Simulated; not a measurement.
# Zn4Tl4Sb4, r2SCAN: a self-consistent calculation at fixed positions

Program: an electronic-structure code (development build), plane waves with its own PAW datasets. The cell is disordered. It was generated, and needn't be a real material.

## Input

Lengths are in Å, energies in eV and positions fractional. Keys for the starting density, mixing and convergence are left out.

```yaml
crystal:
  lattice:
    - [8.22948, 0.007243, 1.49472]
    - [2.23099, 6.454574, 1.094188]
    - [1.251677, -1.879322, 5.834251]
  atoms:
    - { symbol: Zn, position: [0.48427, 0.33228, 0.716231] }
    - { symbol: Zn, position: [0.034516, 0.668779, 0.984502] }
    - { symbol: Zn, position: [0.904458, 0.028739, 0.817725] }
    - { symbol: Zn, position: [0.757357, 0.055847, 0.298108] }
    - { symbol: Tl, position: [0.365974, 0.547102, 0.202009] }
    - { symbol: Tl, position: [0.750943, 0.473377, 0.809786] }
    - { symbol: Tl, position: [0.703595, 0.504395, 0.327443] }
    - { symbol: Tl, position: [0.111852, 0.020315, 0.31425] }
    - { symbol: Sb, position: [0.305973, 0.806484, 0.665565] }
    - { symbol: Sb, position: [0.191845, 0.331862, 0.576685] }
    - { symbol: Sb, position: [0.931034, 0.706198, 0.478665] }
    - { symbol: Sb, position: [0.491794, 0.057222, 0.100898] }
kpoints:
  mp_grid: { grid: [3, 3, 3], shift: [0.5, 0.5, 0.0] }
magnetization:
  spin_polarized: false
scf:
  occupations: { method: fermi_dirac }
  lower_state_search: "off"
hamiltonian:
  pseudopotentials: { kind: paw }
  xc: r2scan
basis:
  ecutwfc: 500
```

## Result

- Free energy: -85130.1235 eV per cell, -7094.1770 eV per atom (its zero depends on the PAW datasets)
- Energy extrapolated to zero smearing: -85130.0470 eV per cell
- Valence electrons: 160
- k-points at the start of the run: 14
- Spin: not polarised

Electrons near each atom are the smooth valence density's integral over a sphere (radii in Å: Zn 1.40, Tl 1.40, Sb 1.40). The spheres may overlap, only waves up to 11 Å⁻¹ are summed, and the values aren't ionic charges.

| Atom | Electrons |
|---|---|
| Zn 1 | 11.03 |
| Zn 2 | 11.05 |
| Zn 3 | 11.09 |
| Zn 4 | 11.08 |
| Tl 5 | 11.36 |
| Tl 6 | 11.33 |
| Tl 7 | 11.32 |
| Tl 8 | 11.34 |
| Sb 9 | 12.99 |
| Sb 10 | 13.05 |
| Sb 11 | 13.11 |
| Sb 12 | 12.98 |

Long-wave Fourier components of the smooth valence density, as its integral over the cell times exp(-iG·r), in electrons:

| h k l | d, Å | Re | Im |
|---|---|---|---|
| 1 0 0 | 7.144 | 6.27 | 0.20 |
| 0 1 0 | 6.326 | -4.44 | 3.45 |
| 1 1 0 | 6.096 | 13.0 | 18.2 |
| 1 0 1 | 5.755 | -3.91 | 11.9 |
| 0 0 1 | 5.683 | -12.4 | -0.86 |
| 0 1 -1 | 4.789 | 3.23 | 11.5 |
| 1 1 1 | 4.478 | 5.39 | 11.6 |
| 1 -1 1 | 4.066 | -10.8 | -1.71 |
| 1 -1 0 | 4.008 | 3.34 | -19.8 |
| 1 1 -1 | 3.896 | -0.44 | 3.75 |
| 2 1 0 | 3.835 | -3.59 | 8.22 |
| 0 1 1 | 3.826 | 9.69 | -9.17 |
| 2 0 1 | 3.818 | 9.38 | 5.14 |
| 2 1 1 | 3.764 | 17.7 | -1.64 |

This state isn't known to be the ground state.
